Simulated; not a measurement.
# Na4Cu4O4, PBE: a self-consistent calculation at fixed positions

Program: an electronic-structure code (development build), plane waves with its own PAW datasets. The cell is a slab in vacuum. It was generated, and needn't be a real material.

## Input

Lengths are in Å, energies in eV and positions fractional. Keys for the starting density, mixing and convergence are left out.

```yaml
crystal:
  lattice:
    - [6.85575, 0.0, 0.0]
    - [1.402036, -4.143899, 0.0]
    - [0.0, 0.0, 20.20380493]
  atoms:
    - { symbol: Na, position: [0.151723, 0.676235, 0.39364982] }
    - { symbol: Na, position: [0.111209, 0.65901, 0.60635018] }
    - { symbol: Na, position: [0.784233, 0.344856, 0.60533106] }
    - { symbol: Na, position: [0.825656, 0.321734, 0.39504391] }
    - { symbol: Cu, position: [0.486571, 0.992449, 0.40280322] }
    - { symbol: Cu, position: [0.160945, 0.157796, 0.49976195] }
    - { symbol: Cu, position: [0.453176, 0.000853, 0.59783626] }
    - { symbol: Cu, position: [0.776086, 0.847486, 0.50162281] }
    - { symbol: O, position: [0.75941, 0.849857, 0.5956891] }
    - { symbol: O, position: [0.794995, 0.837285, 0.40468821] }
    - { symbol: O, position: [0.183476, 0.171222, 0.40324432] }
    - { symbol: O, position: [0.144584, 0.138385, 0.597175] }
kpoints:
  mp_grid: { grid: [3, 4, 1], shift: [0.5, 0.0, 0.0] }
magnetization:
  spin_polarized: false
scf:
  occupations: { method: fermi_dirac }
hamiltonian:
  pseudopotentials: { kind: paw }
  xc: pbe
basis:
  ecutwfc: 420
```

## Result

- Free energy: -34716.0515 eV per cell, -2893.0043 eV per atom (its zero depends on the PAW datasets)
- Energy extrapolated to zero smearing: -34716.0512 eV per cell
- Valence electrons: 136
- k-points at the start of the run: 7
- Spin: not polarised

Electrons near each atom are the smooth valence density's integral over a sphere (radii in Å: Na 1.40, Cu 1.40, O 0.95). The spheres may overlap, only waves up to 11 Å⁻¹ are summed, and the values aren't ionic charges.

| Atom | Electrons |
|---|---|
| Na 1 | 8.49 |
| Na 2 | 8.50 |
| Na 3 | 8.48 |
| Na 4 | 8.49 |
| Cu 5 | 18.49 |
| Cu 6 | 18.57 |
| Cu 7 | 18.46 |
| Cu 8 | 18.67 |
| O 9 | 5.62 |
| O 10 | 5.60 |
| O 11 | 5.61 |
| O 12 | 5.59 |

Long-wave Fourier components of the smooth valence density, as its integral over the cell times exp(-iG·r), in electrons:

| h k l | d, Å | Re | Im |
|---|---|---|---|
| 0 0 1 | 20.204 | -116 | 0.27 |
| 0 0 2 | 10.102 | 66.2 | -0.40 |
| 0 0 3 | 6.735 | -7.20 | 0.36 |
| 1 0 0 | 6.494 | 2.01 | 0.64 |
| 1 0 1 | 6.183 | -3.34 | -0.92 |
| 1 0 -1 | 6.183 | -3.46 | -1.07 |
| 1 0 2 | 5.463 | 7.03 | 1.74 |
| 1 0 -2 | 5.463 | 7.23 | 2.05 |
| 0 0 4 | 5.051 | -36.7 | -0.23 |
| 1 0 3 | 4.675 | -12.0 | -2.68 |
| 1 0 -3 | 4.675 | -12.2 | -3.15 |
| 1 1 0 | 4.148 | -48.4 | -9.70 |
| 0 1 0 | 4.144 | 48.1 | 0.54 |
| 1 1 1 | 4.063 | 44.4 | 8.50 |

This state isn't known to be the ground state.
